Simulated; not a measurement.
# Cd2S2K3Br3, r2SCAN: a self-consistent calculation at fixed positions

Program: an electronic-structure code (development build), plane waves with its own PAW datasets. The cell is a stack of two films. It was generated, and needn't be a real material.

## Input

Lengths are in Å, energies in eV and positions fractional. Keys for the starting density, mixing and convergence are left out.

```yaml
crystal:
  lattice:
    - [4.257074, -0.004854, -0.013172]
    - [2.124333, 3.71282, -0.03241]
    - [-0.059085, -0.133757, 19.1631]
  atoms:
    - { symbol: Cd, position: [0.491291, 0.891837, 0.263335] }
    - { symbol: Cd, position: [0.796115, 0.270942, 0.104261] }
    - { symbol: S, position: [0.542662, 0.911203, 0.069305] }
    - { symbol: S, position: [0.850554, 0.176386, 0.215359] }
    - { symbol: K, position: [0.329852, 0.749838, 0.402332] }
    - { symbol: K, position: [0.646276, 0.020012, 0.604039] }
    - { symbol: K, position: [0.060716, 0.437715, 0.826549] }
    - { symbol: Br, position: [0.02036, 0.353, 0.489698] }
    - { symbol: Br, position: [0.427302, 0.801226, 0.698428] }
    - { symbol: Br, position: [0.715917, 0.05916, 0.921362] }
kpoints:
  mp_grid: { grid: [5, 5, 1], shift: [0.0, 0.0, 0.5] }
magnetization:
  spin_polarized: false
scf:
  occupations: { method: gaussian, width: 0.0611 }
  lower_state_search: "off"
hamiltonian:
  pseudopotentials: { kind: paw }
  xc: r2scan
basis:
  ecutwfc: 500
```

## Result

- Free energy: -31362.4802 eV per cell, -3136.2480 eV per atom (its zero depends on the PAW datasets)
- Energy extrapolated to zero smearing: -31362.4777 eV per cell
- Valence electrons: 100
- k-points at the start of the run: 13
- Spin: not polarised

Electrons near each atom are the smooth valence density's integral over a sphere (radii in Å: Cd 1.40, S 1.32, K 1.40, Br 1.40). The spheres may overlap, only waves up to 11 Å⁻¹ are summed, and the values aren't ionic charges.

| Atom | Electrons |
|---|---|
| Cd 1 | 18.68 |
| Cd 2 | 19.00 |
| S 3 | 5.27 |
| S 4 | 5.49 |
| K 5 | 7.92 |
| K 6 | 8.00 |
| K 7 | 7.86 |
| Br 8 | 6.19 |
| Br 9 | 6.22 |
| Br 10 | 6.07 |

Long-wave Fourier components of the smooth valence density, as its integral over the cell times exp(-iG·r), in electrons:

| h k l | d, Å | Re | Im |
|---|---|---|---|
| 0 0 1 | 19.161 | 7.62 | -22.5 |
| 0 0 2 | 9.581 | -10.3 | -12.9 |
| 0 0 3 | 6.387 | -7.10 | 0.23 |
| 0 0 4 | 4.790 | -5.84 | -9.35 |
| 0 0 5 | 3.832 | -16.0 | -21.4 |
| 0 1 0 | 3.715 | 17.4 | -4.66 |
| 1 0 0 | 3.697 | -13.5 | 16.3 |
| 1 1 0 | 3.690 | -2.74 | -18.6 |
| 0 1 -1 | 3.657 | -2.35 | -4.69 |
| 0 1 1 | 3.638 | -0.73 | -27.4 |
| 1 1 -1 | 3.632 | 25.8 | 8.80 |
| 1 0 1 | 3.631 | 13.2 | 28.7 |
| 1 0 -1 | 3.629 | -0.71 | 4.69 |
| 1 1 1 | 3.615 | -9.70 | -7.46 |

This state isn't known to be the ground state.
